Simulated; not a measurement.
# SiCs2F6, PBE: a self-consistent calculation at fixed positions

Program: an electronic-structure code (development build), plane waves with its own PAW datasets. The cell matches entry 1010285 of the Crystallography Open Database, at 1.009 times its volume per atom.

## Input

Lengths are in Å, energies in eV and positions fractional. Keys for the starting density, mixing and convergence are left out.

```yaml
crystal:
  lattice:
    - [0.0, 4.457783, 4.457783]
    - [4.457783, 0.0, 4.457783]
    - [4.457783, 4.457783, 0.0]
  atoms:
    - { symbol: Si, position: [0.0, 0.0, 0.0] }
    - { symbol: Cs, position: [0.25, 0.25, 0.25] }
    - { symbol: Cs, position: [0.75, 0.75, 0.75] }
    - { symbol: F, position: [0.79, 0.21, 0.21] }
    - { symbol: F, position: [0.21, 0.79, 0.21] }
    - { symbol: F, position: [0.21, 0.79, 0.79] }
    - { symbol: F, position: [0.79, 0.21, 0.79] }
    - { symbol: F, position: [0.21, 0.21, 0.79] }
    - { symbol: F, position: [0.79, 0.79, 0.21] }
kpoints:
  mp_grid: { grid: [4, 4, 4], shift: [0.0, 0.0, 0.0] }
magnetization:
  spin_polarized: false
scf:
  occupations: { method: fermi_dirac, width: 0.0295 }
  lower_state_search: "off"
hamiltonian:
  pseudopotentials: { kind: paw }
  xc: pbe
total_charge: 1
basis:
  ecutwfc: 420
```

## Result

- Free energy: -16838.0515 eV per cell, -1870.8946 eV per atom (its zero depends on the PAW datasets)
- Energy extrapolated to zero smearing: -16838.0139 eV per cell
- Valence electrons: 63
- k-points at the start of the run: 8
- Spin: not polarised

Electrons near each atom are the smooth valence density's integral over a sphere (radii in Å: Si 1.40, Cs 1.40, F 0.96). The spheres may overlap, only waves up to 11 Å⁻¹ are summed, and the values aren't ionic charges.

| Atom | Electrons |
|---|---|
| Si 1 | 4.59 |
| Cs 2 | 6.66 |
| Cs 3 | 6.66 |
| F 4 | 6.61 |
| F 5 | 6.61 |
| F 6 | 6.61 |
| F 7 | 6.61 |
| F 8 | 6.61 |
| F 9 | 6.61 |

Long-wave Fourier components of the smooth valence density, as its integral over the cell times exp(-iG·r), in electrons:

| h k l | d, Å | Re | Im |
|---|---|---|---|
| 0 0 1 | 5.147 | 11.8 | 0.00 |
| 0 1 0 | 5.147 | 11.8 | 0.00 |
| 1 0 0 | 5.147 | 11.8 | 0.00 |
| 1 1 1 | 5.147 | 11.8 | 0.00 |
| 0 1 1 | 4.458 | 5.42 | 0.00 |
| 1 0 1 | 4.458 | 5.42 | 0.00 |
| 1 1 0 | 4.458 | 5.42 | 0.00 |
| 1 2 1 | 3.152 | -0.84 | 0.00 |
| 2 1 1 | 3.152 | -0.84 | 0.00 |
| 0 1 -1 | 3.152 | -0.84 | 0.00 |
| 1 0 -1 | 3.152 | -0.84 | 0.00 |
| 1 1 2 | 3.152 | -0.84 | 0.00 |
| 1 -1 0 | 3.152 | -0.84 | 0.00 |
| 0 1 2 | 2.688 | -1.39 | 0.00 |

This state isn't known to be the ground state.
